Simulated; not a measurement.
# LuK2B2O6, r2SCAN: a self-consistent calculation at fixed positions

Program: an electronic-structure code (development build), plane waves with its own PAW datasets. The cell is a known structure type with other elements put in, at an estimated volume, with no exact symmetry. It was generated, and needn't be a real material.

## Input

Lengths are in Å, energies in eV and positions fractional. Keys for the starting density, mixing and convergence are left out.

```yaml
crystal:
  lattice:
    - [2.49376938, 4.62511462, -0.01198955]
    - [-2.66643813, 4.72480486, 0.00579584]
    - [0.03789763, -3.12059214, 5.92661937]
  atoms:
    - { symbol: Lu, position: [0.998827, 0.000837, 0.001148] }
    - { symbol: K, position: [0.213436, 0.208556, 0.628424] }
    - { symbol: K, position: [0.794342, 0.789813, 0.371303] }
    - { symbol: B, position: [0.406569, 0.404424, 0.211766] }
    - { symbol: B, position: [0.600151, 0.590804, 0.791086] }
    - { symbol: O, position: [0.249877, 0.249096, 0.209413] }
    - { symbol: O, position: [0.699881, 0.259582, 0.212005] }
    - { symbol: O, position: [0.260995, 0.705413, 0.214017] }
    - { symbol: O, position: [0.294797, 0.744428, 0.782491] }
    - { symbol: O, position: [0.747995, 0.747385, 0.788152] }
    - { symbol: O, position: [0.741921, 0.294523, 0.787423] }
kpoints:
  mp_grid: { grid: [4, 4, 3], shift: [0.0, 0.0, 0.5] }
magnetization:
  spin_polarized: false
scf:
  occupations: { method: fermi_dirac }
  lower_state_search: "off"
hamiltonian:
  pseudopotentials: { kind: paw }
  xc: r2scan
basis:
  ecutwfc: 500
```

## Result

- Free energy: -21566.0107 eV per cell, -1960.5464 eV per atom (its zero depends on the PAW datasets)
- Energy extrapolated to zero smearing: -21565.9311 eV per cell
- Valence electrons: 85
- k-points at the start of the run: 26
- Spin: not polarised

Electrons near each atom are the smooth valence density's integral over a sphere (radii in Å: Lu 1.40, K 1.40, B 1.15, O 0.95). The spheres may overlap, only waves up to 11 Å⁻¹ are summed, and the values aren't ionic charges.

| Atom | Electrons |
|---|---|
| Lu 1 | 23.50 |
| K 2 | 7.87 |
| K 3 | 7.87 |
| B 4 | 5.35 |
| B 5 | 5.32 |
| O 6 | 5.84 |
| O 7 | 5.97 |
| O 8 | 5.89 |
| O 9 | 5.92 |
| O 10 | 5.84 |
| O 11 | 5.91 |

Long-wave Fourier components of the smooth valence density, as its integral over the cell times exp(-iG·r), in electrons:

| h k l | d, Å | Re | Im |
|---|---|---|---|
| 0 0 1 | 5.924 | 20.8 | -0.13 |
| 1 1 -1 | 4.521 | 18.0 | 0.09 |
| 0 1 0 | 4.449 | 17.2 | -0.13 |
| 1 0 0 | 4.305 | 16.8 | 0.07 |
| 1 1 0 | 4.133 | 20.1 | 0.01 |
| 0 1 -1 | 4.069 | 19.7 | -0.30 |
| 1 0 -1 | 3.986 | 19.7 | 0.50 |
| 1 1 -2 | 3.222 | 11.3 | 0.46 |
| 0 1 1 | 3.201 | 11.3 | -0.47 |
| 1 0 1 | 3.132 | 11.1 | 0.21 |
| 0 0 2 | 2.962 | -9.62 | -0.55 |
| 1 1 1 | 2.827 | 33.6 | -0.30 |
| 0 1 -2 | 2.803 | 34.4 | 0.04 |
| 1 0 -2 | 2.785 | 34.7 | 0.08 |

This state isn't known to be the ground state.
